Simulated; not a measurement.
# GeBaF2O8, a composed functional: a self-consistent calculation at fixed positions

Program: an electronic-structure code (development build), plane waves with its own PAW datasets. The cell is a known structure type with other elements put in, at an estimated volume. It was generated, and needn't be a real material.

## Input

Lengths are in Å, energies in eV and positions fractional. Keys for the starting density, mixing and convergence are left out.

```yaml
crystal:
  lattice:
    - [3.856525, 2.456925, 0.0]
    - [3.856525, -2.456925, 0.0]
    - [0.644957, 0.0, -7.440701]
  atoms:
    - { symbol: Ge, position: [0.0, 0.0, 0.0] }
    - { symbol: Ba, position: [0.0, 0.0, 0.5] }
    - { symbol: F, position: [0.36962, 0.36962, 0.80495] }
    - { symbol: F, position: [0.63038, 0.63038, 0.19505] }
    - { symbol: O, position: [0.2314, 0.2314, 0.9527] }
    - { symbol: O, position: [0.7686, 0.7686, 0.0473] }
    - { symbol: O, position: [0.3175, 0.3175, 0.6172] }
    - { symbol: O, position: [0.6825, 0.6825, 0.3828] }
    - { symbol: O, position: [0.7288, 0.2294, 0.826] }
    - { symbol: O, position: [0.7706, 0.2712, 0.174] }
    - { symbol: O, position: [0.2712, 0.7706, 0.174] }
    - { symbol: O, position: [0.2294, 0.7288, 0.826] }
kpoints:
  mp_grid: { grid: [4, 4, 3], shift: [0.0, 0.0, 0.5] }
magnetization:
  spin_polarized: false
scf:
  occupations: { method: fermi_dirac, width: 0.1115 }
  lower_state_search: "off"
hamiltonian:
  pseudopotentials: { kind: paw }
  xc:
    exchange: { pbe: { weight: 1.0, kappa: 0.546, mu: 0.1166 } }
    correlation: { pbe: { weight: 1.0, beta: 0.0635 } }
basis:
  ecutwfc: 420
```

## Result

- Free energy: -16113.8617 eV per cell, -1342.8218 eV per atom (its zero depends on the PAW datasets)
- Energy extrapolated to zero smearing: -16113.8134 eV per cell
- Valence electrons: 86
- k-points at the start of the run: 17
- Spin: not polarised

Electrons near each atom are the smooth valence density's integral over a sphere (radii in Å: Ge 1.40, Ba 1.40, F 0.96, O 0.95). The spheres may overlap, only waves up to 11 Å⁻¹ are summed, and the values aren't ionic charges.

| Atom | Electrons |
|---|---|
| Ge 1 | 15.57 |
| Ba 2 | 7.39 |
| F 3 | 6.93 |
| F 4 | 6.93 |
| O 5 | 5.68 |
| O 6 | 5.68 |
| O 7 | 5.52 |
| O 8 | 5.52 |
| O 9 | 5.67 |
| O 10 | 5.67 |
| O 11 | 5.67 |
| O 12 | 5.67 |

Long-wave Fourier components of the smooth valence density, as its integral over the cell times exp(-iG·r), in electrons:

| h k l | d, Å | Re | Im |
|---|---|---|---|
| 0 0 1 | 7.441 | 22.1 | 0.00 |
| 0 1 0 | 4.140 | 5.64 | 0.00 |
| 1 0 0 | 4.140 | 5.64 | 0.00 |
| 1 1 0 | 3.842 | 18.0 | 0.00 |
| 0 0 2 | 3.720 | 4.64 | 0.00 |
| 0 1 1 | 3.691 | 23.5 | 0.00 |
| 1 0 1 | 3.691 | 23.5 | 0.00 |
| 0 1 -1 | 3.548 | -8.63 | 0.00 |
| 1 0 -1 | 3.548 | -8.63 | 0.00 |
| 1 1 1 | 3.541 | -8.75 | 0.00 |
| 1 1 -1 | 3.300 | 27.6 | 0.00 |
| 0 1 2 | 2.833 | 18.9 | 0.00 |
| 1 0 2 | 2.833 | 18.9 | 0.00 |
| 1 1 2 | 2.796 | -6.04 | 0.00 |

This state isn't known to be the ground state.
